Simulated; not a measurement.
# F12Cd2Ti2, PBE: a self-consistent calculation at fixed positions

Program: an electronic-structure code (development build), plane waves with its own PAW datasets. The cell is a slab in vacuum. It was generated, and needn't be a real material.

## Input

Lengths are in Å, energies in eV and positions fractional. Keys for the starting density, mixing and convergence are left out.

```yaml
crystal:
  lattice:
    - [5.399166, 0.0, 0.0]
    - [2.707341, 4.99963, 0.0]
    - [0.0, 0.0, 16.667189]
  atoms:
    - { symbol: F, position: [0.762228, 0.09194, 0.143637] }
    - { symbol: F, position: [0.442867, 0.792699, 0.412812] }
    - { symbol: F, position: [0.129203, 0.164001, 0.057156] }
    - { symbol: F, position: [0.802756, 0.890724, 0.302817] }
    - { symbol: F, position: [0.286811, 0.904699, 0.239674] }
    - { symbol: F, position: [0.951121, 0.631079, 0.505321] }
    - { symbol: F, position: [0.759379, 0.571019, 0.204276] }
    - { symbol: F, position: [0.41963, 0.269659, 0.472256] }
    - { symbol: F, position: [0.758658, 0.723595, 0.013322] }
    - { symbol: F, position: [0.405447, 0.464914, 0.288157] }
    - { symbol: F, position: [0.252687, 0.70804, 0.087635] }
    - { symbol: F, position: [0.877302, 0.382639, 0.356113] }
    - { symbol: Cd, position: [0.971939, 0.926867, 0.027835] }
    - { symbol: Cd, position: [0.603714, 0.661422, 0.295836] }
    - { symbol: Ti, position: [0.302511, 0.312066, 0.164999] }
    - { symbol: Ti, position: [0.939795, 0.010263, 0.429228] }
kpoints:
  mp_grid: { grid: [4, 4, 1], shift: [0.0, 0.5, 0.0] }
magnetization:
  spin_polarized: false
scf:
  occupations: { method: fermi_dirac }
  lower_state_search: "off"
hamiltonian:
  pseudopotentials: { kind: paw }
  xc: pbe
basis:
  ecutwfc: 420
```

## Result

- Free energy: -31196.6943 eV per cell, -1949.7934 eV per atom (its zero depends on the PAW datasets)
- Energy extrapolated to zero smearing: -31196.5079 eV per cell
- Valence electrons: 148
- k-points at the start of the run: 8
- Spin: not polarised

Electrons near each atom are the smooth valence density's integral over a sphere (radii in Å: F 0.96, Cd 1.40, Ti 1.40). The spheres may overlap, only waves up to 11 Å⁻¹ are summed, and the values aren't ionic charges.

| Atom | Electrons |
|---|---|
| F 1 | 6.61 |
| F 2 | 6.60 |
| F 3 | 6.67 |
| F 4 | 6.63 |
| F 5 | 6.70 |
| F 6 | 6.48 |
| F 7 | 6.84 |
| F 8 | 6.48 |
| F 9 | 6.64 |
| F 10 | 6.71 |
| F 11 | 6.81 |
| F 12 | 6.72 |
| Cd 13 | 19.54 |
| Cd 14 | 20.55 |
| Ti 15 | 9.98 |
| Ti 16 | 9.92 |

Long-wave Fourier components of the smooth valence density, as the integral over the cell of the density times exp(-iG·r), in electrons:

| h k l | d, Å | Re | Im |
|---|---|---|---|
| 0 0 1 | 16.667 | 7.28 | -86.4 |
| 0 0 2 | 8.334 | 7.76 | 1.58 |
| 0 0 3 | 5.556 | 17.2 | -16.6 |
| 0 1 0 | 5.000 | 7.64 | 25.6 |
| 0 1 1 | 4.789 | 30.1 | 7.69 |
| 0 1 -1 | 4.789 | 2.74 | -1.99 |
| 1 1 0 | 4.754 | 8.81 | -2.58 |
| 1 0 0 | 4.748 | 8.29 | 13.3 |
| 1 1 1 | 4.572 | -4.85 | 2.59 |
| 1 1 -1 | 4.572 | 22.2 | 13.0 |
| 1 0 1 | 4.566 | 26.3 | 5.61 |
| 1 0 -1 | 4.566 | 9.09 | -17.6 |
| 0 1 2 | 4.287 | 14.3 | -6.54 |
| 0 1 -2 | 4.287 | 35.4 | 5.36 |

This state isn't known to be the ground state.
